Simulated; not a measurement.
# Si4Ta4Ir4, a composed functional: a self-consistent calculation at fixed positions

Program: an electronic-structure code (development build), plane waves with its own PAW datasets. The cell is a slab in vacuum. It was generated, and needn't be a real material.

## Input

Lengths are in Å, energies in eV and positions fractional. Keys for the starting density, mixing and convergence are left out.

```yaml
crystal:
  lattice:
    - [8.047004, 0.0, 0.0]
    - [-0.000442, 6.270343, 0.0]
    - [0.0, 0.0, 15.093286]
  atoms:
    - { symbol: Si, position: [0.284081, 0.7205, 0.098091] }
    - { symbol: Si, position: [0.779902, 0.757613, 0.102104] }
    - { symbol: Si, position: [0.078926, 0.230145, 0.04113] }
    - { symbol: Si, position: [0.59067, 0.276241, 0.038336] }
    - { symbol: Ta, position: [0.537194, 0.952237, 0.154468] }
    - { symbol: Ta, position: [0.01214, 0.524823, 0.157668] }
    - { symbol: Ta, position: [0.64429, 0.471551, 0.192954] }
    - { symbol: Ta, position: [0.144312, 0.018213, 0.195403] }
    - { symbol: Ir, position: [0.333599, 0.35439, 0.108974] }
    - { symbol: Ir, position: [0.825118, 0.154386, 0.10617] }
    - { symbol: Ir, position: [0.051063, 0.834042, 0.02393] }
    - { symbol: Ir, position: [0.553063, 0.649609, 0.023876] }
kpoints:
  mp_grid: { grid: [3, 3, 1], shift: [0.5, 0.0, 0.0] }
magnetization:
  spin_polarized: false
scf:
  occupations: { method: fermi_dirac, width: 0.0148 }
  lower_state_search: "off"
hamiltonian:
  pseudopotentials: { kind: paw }
  xc: { exchange: { slater: 0.5, pbe: 0.5 }, correlation: lda }
basis:
  ecutwfc: 420
```

## Result

- Free energy: -89283.0613 eV per cell, -7440.2551 eV per atom (its zero depends on the PAW datasets)
- Energy extrapolated to zero smearing: -89283.0536 eV per cell
- Valence electrons: 136
- k-points at the start of the run: 5
- Spin: not polarised

Electrons near each atom are the smooth valence density's integral over a sphere (radii in Å: Si 1.40, Ta 1.40, Ir 1.40). The spheres may overlap, only waves up to 11 Å⁻¹ are summed, and the values aren't ionic charges.

| Atom | Electrons |
|---|---|
| Si 1 | 4.01 |
| Si 2 | 4.12 |
| Si 3 | 3.68 |
| Si 4 | 3.85 |
| Ta 5 | 11.16 |
| Ta 6 | 11.13 |
| Ta 7 | 11.06 |
| Ta 8 | 10.92 |
| Ir 9 | 16.15 |
| Ir 10 | 16.24 |
| Ir 11 | 15.99 |
| Ir 12 | 16.12 |

Long-wave Fourier components of the smooth valence density, as its integral over the cell times exp(-iG·r), in electrons:

| h k l | d, Å | Re | Im |
|---|---|---|---|
| 0 0 1 | 15.093 | 95.0 | -76.6 |
| 1 0 0 | 8.047 | -0.36 | 2.64 |
| 0 0 2 | 7.547 | 18.1 | -85.1 |
| 1 0 1 | 7.101 | 1.06 | 2.04 |
| 1 0 -1 | 7.101 | -2.13 | 1.84 |
| 0 1 0 | 6.270 | -2.77 | 2.59 |
| 0 1 1 | 5.790 | -10.2 | 7.57 |
| 0 1 -1 | 5.790 | 5.72 | 5.10 |
| 1 0 2 | 5.505 | 1.67 | 1.00 |
| 1 0 -2 | 5.505 | -2.58 | -0.37 |
| 0 0 3 | 5.031 | -22.1 | -40.0 |
| 1 -1 0 | 4.946 | 14.9 | -2.63 |
| 1 1 0 | 4.946 | 16.5 | -2.63 |
| 0 1 2 | 4.823 | -11.2 | 16.3 |

This state isn't known to be the ground state.
